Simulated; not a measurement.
# Sc2Se2, r2SCAN with spin-orbit coupling: a self-consistent calculation at fixed positions

Program: an electronic-structure code (development build), plane waves with its own PAW datasets. The cell is a known structure type with other elements put in, then strained and with its atoms displaced. It was generated, and needn't be a real material.

## Input

Lengths are in Å, energies in eV and positions fractional. Keys for the starting density, mixing and convergence are left out.

```yaml
crystal:
  lattice:
    - [3.953308, 0.000312, -0.022464]
    - [-1.976384, 3.365832, 0.05368]
    - [-0.036704, 0.080087, 6.463538]
  atoms:
    - { symbol: Sc, position: [0.026052, 0.02958, 0.005817] }
    - { symbol: Sc, position: [0.01573, 0.013933, 0.489219] }
    - { symbol: Se, position: [0.344172, 0.663125, 0.254629] }
    - { symbol: Se, position: [0.643537, 0.326151, 0.769014] }
kpoints:
  mp_grid: { grid: [5, 5, 3], shift: [0.0, 0.0, 0.5] }
magnetization:
  noncollinear: true
  spin_orbit: true
scf:
  occupations: { method: fermi_dirac }
hamiltonian:
  pseudopotentials: { kind: paw_fr }
  xc: r2scan
basis:
  ecutwfc: 500
```

## Result

- Free energy: -15236.5850 eV per cell, -3809.1463 eV per atom (its zero depends on the PAW datasets)
- Energy extrapolated to zero smearing: -15236.5436 eV per cell
- Valence electrons: 54
- k-points at the start of the run: 38
- Spin: spinor wavefunctions, with every site's spin moment under 0.01 μB

Electrons near each atom are the smooth valence density's integral over a sphere (radii in Å: Sc 1.40, Se 1.40). The spheres may overlap, only waves up to 11 Å⁻¹ are summed, and the values aren't ionic charges.

| Atom | Electrons |
|---|---|
| Sc 1 | 9.59 |
| Sc 2 | 9.53 |
| Se 3 | 15.27 |
| Se 4 | 15.22 |

Long-wave Fourier components of the smooth valence density, as the integral over the cell of the density times exp(-iG·r), in electrons:

| h k l | d, Å | Re | Im |
|---|---|---|---|
| 0 0 1 | 6.462 | 1.34 | -1.08 |
| 1 0 0 | 3.409 | -0.02 | -2.40 |
| 1 -1 0 | 3.408 | 4.24 | 0.03 |
| 0 1 0 | 3.365 | 2.27 | -2.30 |
| 0 0 2 | 3.231 | -9.44 | 3.85 |
| 1 -1 -1 | 3.043 | -20.4 | -0.71 |
| 1 0 1 | 3.019 | -18.4 | -0.46 |
| 0 1 1 | 3.016 | 18.4 | -2.06 |
| 1 0 -1 | 3.012 | 17.0 | 2.21 |
| 1 -1 1 | 2.987 | 19.4 | -1.82 |
| 0 1 -1 | 2.955 | -19.2 | -2.03 |
| 1 -1 -2 | 2.372 | 15.9 | 0.66 |
| 0 1 2 | 2.360 | 20.0 | -2.21 |
| 1 0 2 | 2.348 | 19.0 | -2.01 |

This state isn't known to be the ground state.
